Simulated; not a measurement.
# Se2CrCu, a composed functional +U: a self-consistent calculation at fixed positions

Program: an electronic-structure code (development build), plane waves with its own PAW datasets. The cell matches entry 1537382 of the Crystallography Open Database, at 0.972 times its volume per atom.

## Input

Lengths are in Å, energies in eV and positions fractional. Keys for the starting density, mixing and convergence are left out.

```yaml
crystal:
  lattice:
    - [3.633922, 0.0, 0.0]
    - [-1.816961, 3.147071, 0.0]
    - [-1.816961, 1.049024, 6.404844]
  atoms:
    - { symbol: Se, position: [0.0, 0.0, 0.0], spin: 0.0 }
    - { symbol: Se, position: [0.13, 0.87, 0.39], spin: 0.0 }
    - { symbol: Cr, position: [0.74, 0.26, 0.22], spin: 3.0 }
    - { symbol: Cu, position: [0.26, 0.74, 0.78], spin: 1.0 }
kpoints:
  mp_grid: { grid: [6, 6, 3], shift: [0.0, 0.0, 0.0] }
magnetization:
  spin_polarized: true
scf:
  occupations: { method: gaussian, width: 0.1125 }
hamiltonian:
  pseudopotentials: { kind: paw }
  xc: { exchange: { rpw86: 0.59, slater: 0.41 }, correlation: pbe }
  hubbard:
    projectors: all-electron-ortho-atomic
    sites:
      - { species: Cr, l: d, u_eff: 5.83 }
      - { species: Cu, l: d, u_eff: 5.32 }
basis:
  ecutwfc: 420
```

## Result

- Free energy: -20830.4908 eV per cell, -5207.6227 eV per atom (its zero depends on the PAW datasets)
- Energy extrapolated to zero smearing: -20830.4853 eV per cell
- Valence electrons: 65
- k-points at the start of the run: 34
- Spin: collinear
- Total spin moment of the cell: about 3.3 μB

Electrons near each atom are the smooth valence density's integral over a sphere (radii in Å: Se 1.40, Cr 1.40, Cu 1.40). The spheres may overlap, only waves up to 11 Å⁻¹ are summed, and the values aren't ionic charges. The spin moments are the program's own, from other spheres that don't overlap.

| Atom | Electrons | Spin moment, μB |
|---|---|---|
| Se 1 | 15.35 | -0.19 |
| Se 2 | 15.41 | -0.25 |
| Cr 3 | 13.67 | 3.41 |
| Cu 4 | 18.47 | -0.04 |

Long-wave Fourier components of the smooth valence density, as its integral over the cell times exp(-iG·r), in electrons:

| h k l | d, Å | Re | Im |
|---|---|---|---|
| 0 0 1 | 6.405 | 8.98 | -4.13 |
| 0 0 2 | 3.202 | -9.62 | 13.1 |
| 0 1 0 | 3.106 | 17.2 | 13.3 |
| 1 0 0 | 3.106 | 17.2 | -13.3 |
| 1 -1 -1 | 3.106 | 17.2 | 13.3 |
| 1 -1 0 | 2.991 | -13.6 | -10.2 |
| 0 1 1 | 2.991 | -13.6 | -10.2 |
| 1 0 -1 | 2.991 | -13.6 | 10.2 |
| 0 1 -1 | 2.632 | 21.7 | 0.07 |
| 1 0 1 | 2.632 | 21.7 | -0.07 |
| 1 -1 -2 | 2.632 | 21.7 | 0.07 |
| 0 1 2 | 2.435 | -2.71 | 2.76 |
| 1 0 -2 | 2.435 | -2.71 | -2.76 |
| 1 -1 1 | 2.435 | -2.72 | 2.76 |

This state isn't known to be the ground state.
